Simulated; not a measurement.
# I2Zn2O8H2, PBE: a self-consistent calculation at fixed positions

Program: an electronic-structure code (development build), plane waves with its own PAW datasets. The cell is strained, with displaced atoms. It was generated, and needn't be a real material.

## Input

Lengths are in Å, energies in eV and positions fractional. Keys for the starting density, mixing and convergence are left out.

```yaml
crystal:
  lattice:
    - [4.536098, 0.096833, 0.003855]
    - [2.151693, -5.504703, -0.01001]
    - [-0.003181, -0.013404, -6.100038]
  atoms:
    - { symbol: I, position: [0.775068, 0.38915, 0.642028] }
    - { symbol: I, position: [0.159206, 0.614416, 0.142016] }
    - { symbol: Zn, position: [0.466125, 0.999104, 0.89732] }
    - { symbol: Zn, position: [0.461159, 0.004447, 0.39744] }
    - { symbol: O, position: [0.704753, 0.110466, 0.643014] }
    - { symbol: O, position: [0.82066, 0.88541, 0.143059] }
    - { symbol: O, position: [0.03686, 0.315668, 0.430816] }
    - { symbol: O, position: [0.351492, 0.687753, 0.930078] }
    - { symbol: O, position: [0.575731, 0.31621, 0.427977] }
    - { symbol: O, position: [0.894593, 0.682873, 0.931995] }
    - { symbol: O, position: [0.203486, 0.17585, 0.143835] }
    - { symbol: O, position: [0.384381, 0.816458, 0.645961] }
    - { symbol: H, position: [0.031737, 0.326572, 0.141112] }
    - { symbol: H, position: [0.367417, 0.668095, 0.64082] }
kpoints:
  mp_grid: { grid: [4, 3, 3], shift: [0.0, 0.0, 0.5] }
magnetization:
  spin_polarized: false
scf:
  occupations: { method: gaussian, width: 0.0495 }
  lower_state_search: "off"
hamiltonian:
  pseudopotentials: { kind: paw }
  xc: pbe
basis:
  ecutwfc: 420
```

## Result

- Free energy: -26206.7021 eV per cell, -1871.9073 eV per atom (its zero depends on the PAW datasets)
- Energy extrapolated to zero smearing: -26206.7021 eV per cell
- Valence electrons: 108
- k-points at the start of the run: 19
- Spin: not polarised

Electrons near each atom are the smooth valence density's integral over a sphere (radii in Å: I 1.40, Zn 1.40, O 0.95, H 0.66). The spheres may overlap, only waves up to 11 Å⁻¹ are summed, and the values aren't ionic charges.

| Atom | Electrons |
|---|---|
| I 1 | 16.85 |
| I 2 | 16.93 |
| Zn 3 | 11.64 |
| Zn 4 | 11.65 |
| O 5 | 5.86 |
| O 6 | 5.82 |
| O 7 | 5.92 |
| O 8 | 5.96 |
| O 9 | 5.93 |
| O 10 | 5.93 |
| O 11 | 5.88 |
| O 12 | 5.94 |
| H 13 | 1.12 |
| H 14 | 1.27 |

Long-wave Fourier components of the smooth valence density, as its integral over the cell times exp(-iG·r), in electrons:

| h k l | d, Å | Re | Im |
|---|---|---|---|
| 0 0 1 | 6.100 | 0.08 | -0.07 |
| 0 1 0 | 5.549 | 3.31 | 0.25 |
| 1 0 0 | 4.260 | -10.2 | -1.80 |
| 1 1 0 | 4.136 | -10.5 | -1.75 |
| 0 1 1 | 4.114 | 1.23 | 24.9 |
| 0 1 -1 | 4.096 | -0.67 | 25.2 |
| 1 0 -1 | 3.497 | 25.1 | -4.61 |
| 1 0 1 | 3.488 | -7.19 | -25.6 |
| 1 1 1 | 3.424 | 7.45 | 25.0 |
| 1 1 -1 | 3.422 | -24.6 | 4.95 |
| 0 0 2 | 3.050 | 7.44 | -7.96 |
| 1 -1 0 | 2.928 | -34.4 | -1.90 |
| 1 2 0 | 2.809 | -33.4 | -0.52 |
| 0 2 0 | 2.775 | 2.96 | -0.57 |

This state isn't known to be the ground state.
